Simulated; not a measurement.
# Fe4As4I4Te, PBE: a self-consistent calculation at fixed positions

Program: an electronic-structure code (development build), plane waves with its own PAW datasets. The cell is a crystal's, with a point defect. It was generated, and needn't be a real material.

## Input

Lengths are in Å, energies in eV and positions fractional. Keys for the starting density, mixing and convergence are left out.

```yaml
crystal:
  lattice:
    - [-5.473516, 0.012623, 3.703239]
    - [-0.001651, -6.533489, -0.024664]
    - [5.490567, 0.015402, 3.728496]
  atoms:
    - { symbol: Fe, position: [0.251188, 0.995247, 0.252164] }
    - { symbol: Fe, position: [0.744632, 0.985148, 0.72644] }
    - { symbol: Fe, position: [0.743212, 0.503223, 0.22885] }
    - { symbol: Fe, position: [0.265489, 0.550414, 0.786593] }
    - { symbol: As, position: [0.80475, 0.887157, 0.107568] }
    - { symbol: As, position: [0.142079, 0.088146, 0.899934] }
    - { symbol: As, position: [0.158007, 0.404457, 0.346322] }
    - { symbol: As, position: [0.839761, 0.618932, 0.593396] }
    - { symbol: I, position: [0.344066, 0.860842, 0.645611] }
    - { symbol: I, position: [0.652211, 0.12807, 0.317432] }
    - { symbol: I, position: [0.638567, 0.356442, 0.795115] }
    - { symbol: I, position: [0.319977, 0.637515, 0.149633] }
    - { symbol: Te, position: [0.050542, 0.161523, 0.531248] }
kpoints:
  mp_grid: { grid: [3, 3, 3], shift: [0.5, 0.0, 0.0] }
magnetization:
  spin_polarized: false
scf:
  occupations: { method: fermi_dirac }
  lower_state_search: "off"
hamiltonian:
  pseudopotentials: { kind: paw }
  xc: pbe
basis:
  ecutwfc: 420
```

## Result

- Free energy: -74365.2183 eV per cell, -5720.4014 eV per atom (its zero depends on the PAW datasets)
- Energy extrapolated to zero smearing: -74364.9765 eV per cell
- Valence electrons: 208
- k-points at the start of the run: 14
- Spin: not polarised

Electrons near each atom are the smooth valence density's integral over a sphere (radii in Å: Fe 1.40, As 1.40, I 1.40, Te 1.40). The spheres may overlap, only waves up to 11 Å⁻¹ are summed, and the values aren't ionic charges.

| Atom | Electrons |
|---|---|
| Fe 1 | 15.85 |
| Fe 2 | 15.71 |
| Fe 3 | 15.57 |
| Fe 4 | 15.83 |
| As 5 | 13.98 |
| As 6 | 14.32 |
| As 7 | 14.37 |
| As 8 | 13.94 |
| I 9 | 15.31 |
| I 10 | 15.34 |
| I 11 | 15.10 |
| I 12 | 15.28 |
| Te 13 | 14.66 |

Long-wave Fourier components of the smooth valence density, as its integral over the cell times exp(-iG·r), in electrons:

| h k l | d, Å | Re | Im |
|---|---|---|---|
| 0 1 0 | 6.533 | 9.64 | -1.46 |
| 0 0 1 | 6.165 | -10.2 | -1.29 |
| 1 0 0 | 6.138 | 5.59 | -4.20 |
| 1 0 -1 | 5.482 | -8.40 | -1.59 |
| 0 1 -1 | 4.498 | 2.59 | 6.62 |
| 1 -1 0 | 4.487 | -1.58 | 9.35 |
| 0 1 1 | 4.469 | -3.15 | 12.7 |
| 1 1 0 | 4.460 | 12.9 | -8.12 |
| 1 1 -1 | 4.200 | 26.9 | 1.17 |
| 1 -1 -1 | 4.199 | 22.3 | -3.87 |
| 1 0 1 | 3.716 | -10.3 | -3.94 |
| 1 0 -2 | 3.285 | 10.6 | -5.53 |
| 2 0 -1 | 3.274 | -8.55 | -9.90 |
| 0 2 0 | 3.267 | 45.5 | -13.6 |

This state isn't known to be the ground state.
